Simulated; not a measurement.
# EuPd3B, PBE: a self-consistent calculation at fixed positions

Program: an electronic-structure code (development build), plane waves with its own PAW datasets. The cell is strained, with displaced atoms. It was generated, and needn't be a real material.

## Input

Lengths are in Å, energies in eV and positions fractional. Keys for the starting density, mixing and convergence are left out.

```yaml
crystal:
  lattice:
    - [4.148603, -0.045404, 0.02579]
    - [-0.045404, 4.125903, -0.055861]
    - [0.02579, -0.055861, 4.197517]
  atoms:
    - { symbol: Eu, position: [0.005699, 0.971845, 0.001813] }
    - { symbol: Pd, position: [0.007285, 0.472365, 0.523733] }
    - { symbol: Pd, position: [0.48407, 0.022165, 0.472628] }
    - { symbol: Pd, position: [0.541032, 0.51479, 0.991349] }
    - { symbol: B, position: [0.513055, 0.489248, 0.521514] }
kpoints:
  mp_grid: { grid: [4, 5, 4], shift: [0.0, 0.5, 0.5] }
magnetization:
  spin_polarized: false
scf:
  occupations: { method: fermi_dirac }
  lower_state_search: "off"
hamiltonian:
  pseudopotentials: { kind: paw }
  xc: pbe
basis:
  ecutwfc: 420
```

## Result

- Free energy: -29835.9893 eV per cell, -5967.1979 eV per atom (its zero depends on the PAW datasets)
- Energy extrapolated to zero smearing: -29835.5485 eV per cell
- Valence electrons: 74
- k-points at the start of the run: 40
- Spin: not polarised

Electrons near each atom are the smooth valence density's integral over a sphere (radii in Å: Eu 1.40, Pd 1.40, B 1.15). The spheres may overlap, only waves up to 11 Å⁻¹ are summed, and the values aren't ionic charges.

| Atom | Electrons |
|---|---|
| Eu 1 | 14.97 |
| Pd 2 | 17.69 |
| Pd 3 | 17.71 |
| Pd 4 | 17.69 |
| B 5 | 3.51 |

Long-wave Fourier components of the smooth valence density, as its integral over the cell times exp(-iG·r), in electrons:

| h k l | d, Å | Re | Im |
|---|---|---|---|
| 0 0 1 | 4.196 | -3.60 | 0.60 |
| 1 0 0 | 4.148 | -3.41 | 1.28 |
| 0 1 0 | 4.124 | -3.99 | -1.09 |
| 0 1 -1 | 2.981 | -0.79 | 11.1 |
| 1 0 1 | 2.968 | -0.70 | 6.93 |
| 1 -1 0 | 2.957 | -0.46 | -4.35 |
| 1 0 -1 | 2.932 | -0.11 | 1.38 |
| 0 1 1 | 2.903 | -0.84 | 1.80 |
| 1 1 0 | 2.893 | -1.41 | -3.59 |
| 1 -1 1 | 2.449 | 34.0 | -2.10 |
| 1 1 -1 | 2.394 | 33.3 | -2.10 |
| 1 -1 -1 | 2.386 | 34.2 | -3.54 |
| 1 1 1 | 2.370 | 33.8 | -0.59 |
| 0 0 2 | 2.098 | 29.7 | 0.90 |

This state isn't known to be the ground state.
